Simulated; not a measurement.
# AgO2Fe, r2SCAN +U: a self-consistent calculation at fixed positions

Program: an electronic-structure code (development build), plane waves with its own PAW datasets. The cell is strained, with displaced atoms. It was generated, and needn't be a real material.

## Input

Lengths are in Å, energies in eV and positions fractional. Keys for the starting density, mixing and convergence are left out.

```yaml
crystal:
  lattice:
    - [2.960346, 0.001111, 0.033323]
    - [-1.479211, 2.574131, -0.017252]
    - [-1.411908, 0.856279, 5.978826]
  atoms:
    - { symbol: Ag, position: [0.977975, 0.983474, 0.982551] }
    - { symbol: O, position: [0.112981, 0.894119, 0.333824] }
    - { symbol: O, position: [0.872522, 0.095079, 0.665576] }
    - { symbol: Fe, position: [0.516408, 0.513463, 0.490453] }
kpoints:
  mp_grid: { grid: [7, 7, 3], shift: [0.5, 0.0, 0.5] }
magnetization:
  spin_polarized: true
scf:
  occupations: { method: fermi_dirac }
hamiltonian:
  pseudopotentials: { kind: paw }
  xc: r2scan
  hubbard:
    projectors: all-electron-ortho-atomic
    sites: [{ species: Fe, l: d, u_eff: 6.14 }]
basis:
  ecutwfc: 500
```

## Result

- Free energy: -13223.8336 eV per cell, -3305.9584 eV per atom (its zero depends on the PAW datasets)
- Energy extrapolated to zero smearing: -13223.8335 eV per cell
- Valence electrons: 47
- k-points at the start of the run: 74
- Spin: collinear
- Total spin moment of the cell: about 5.0 μB

Electrons near each atom are the smooth valence density's integral over a sphere (radii in Å: Ag 1.40, O 0.95, Fe 1.40). The spheres may overlap, only waves up to 11 Å⁻¹ are summed, and the values aren't ionic charges. The spin moments are the program's own, from other spheres that don't overlap.

| Atom | Electrons | Spin moment, μB |
|---|---|---|
| Ag 1 | 18.38 | 0.03 |
| O 2 | 5.85 | 0.25 |
| O 3 | 5.87 | 0.24 |
| Fe 4 | 16.08 | 3.99 |

Eigenvalues of the Hubbard occupation matrices (spin up; spin down):

- Fe 4 3d: 0.99 0.99 1.00 1.00 1.00; 0.05 0.06 0.07 0.25 0.26

Long-wave Fourier components of the smooth valence density, as the integral over the cell of the density times exp(-iG·r), in electrons:

| h k l | d, Å | Re | Im |
|---|---|---|---|
| 0 0 1 | 5.995 | -3.07 | 0.99 |
| 0 0 2 | 2.997 | 19.0 | 4.07 |
| 0 1 0 | 2.549 | 7.40 | 2.22 |
| 1 0 0 | 2.548 | 6.72 | 2.81 |
| 1 -1 -1 | 2.533 | 6.95 | 0.03 |
| 1 -1 0 | 2.480 | 22.0 | 0.20 |
| 0 1 1 | 2.475 | 21.1 | 2.05 |
| 1 0 -1 | 2.456 | 22.0 | -1.20 |
| 1 0 1 | 2.248 | 11.8 | 1.65 |
| 0 1 -1 | 2.235 | 12.2 | -1.58 |
| 1 -1 -2 | 2.209 | 11.8 | -3.05 |
| 1 -1 1 | 2.108 | -6.00 | 0.85 |
| 0 1 2 | 2.093 | -6.13 | 2.30 |
| 1 0 -2 | 2.071 | -5.74 | 0.94 |

This state isn't known to be the ground state.
